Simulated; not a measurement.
# CH4, r2SCAN: a self-consistent calculation at fixed positions

Program: an electronic-structure code (development build), plane waves with its own PAW datasets. The system is an isolated atom, molecule or cluster in a periodic box.

## Input

Lengths are in Å, energies in eV and positions fractional. Keys for the starting density, mixing and convergence are left out.

```yaml
crystal:
  lattice:
    - [13.220603, 0.0, 0.0]
    - [0.0, 13.02847, 0.0]
    - [0.0, 0.0, 12.567866]
  atoms:
    - { symbol: C, position: [0.503316868, 0.503483861, 0.496791504] }
    - { symbol: H, position: [0.507723026, 0.435476685, 0.548563374] }
    - { symbol: H, position: [0.485861066, 0.564523315, 0.543476672] }
    - { symbol: H, position: [0.429147965, 0.48515839, 0.451436626] }
    - { symbol: H, position: [0.570852035, 0.513528396, 0.454663212] }
kpoints:
  mp_grid: { grid: [1, 1, 1], shift: [0.0, 0.0, 0.0] }
magnetization:
  spin_polarized: false
scf:
  occupations: { method: fermi_dirac }
  lower_state_search: "off"
hamiltonian:
  pseudopotentials: { kind: paw }
  xc: r2scan
basis:
  ecutwfc: 500
```

## Result

- Free energy: -316.3806 eV per cell, -63.2761 eV per atom (its zero depends on the PAW datasets)
- Energy extrapolated to zero smearing: -316.3806 eV per cell
- Valence electrons: 8
- k-points at the start of the run: 1
- Spin: not polarised

Electrons near each atom are the smooth valence density's integral over a sphere (radii in Å: C 1.06, H 0.66). The spheres may overlap, only waves up to 11 Å⁻¹ are summed, and the values aren't ionic charges.

| Atom | Electrons |
|---|---|
| C 1 | 4.66 |
| H 2 | 0.86 |
| H 3 | 0.98 |
| H 4 | 0.79 |
| H 5 | 0.93 |

Long-wave Fourier components of the smooth valence density, as its integral over the cell times exp(-iG·r), in electrons:

| h k l | d, Å | Re | Im |
|---|---|---|---|
| 1 0 0 | 13.221 | -7.62 | 0.04 |
| 0 1 0 | 13.028 | -7.64 | 0.08 |
| 0 0 1 | 12.568 | -7.62 | -0.10 |
| 1 1 0 | 9.280 | 7.25 | -0.12 |
| 1 -1 0 | 9.280 | 7.29 | 0.03 |
| 1 0 1 | 9.109 | 7.25 | 0.00 |
| 1 0 -1 | 9.109 | 7.26 | -0.10 |
| 0 1 1 | 9.045 | 7.28 | 0.05 |
| 0 1 -1 | 9.045 | 7.26 | -0.21 |
| 1 1 1 | 7.465 | -6.92 | 0.07 |
| 1 1 -1 | 7.465 | -6.91 | 0.18 |
| 1 -1 1 | 7.465 | -6.93 | -0.14 |
| 1 -1 -1 | 7.465 | -6.96 | 0.08 |
| 2 0 0 | 6.610 | 6.59 | -0.08 |

This state isn't known to be the ground state.
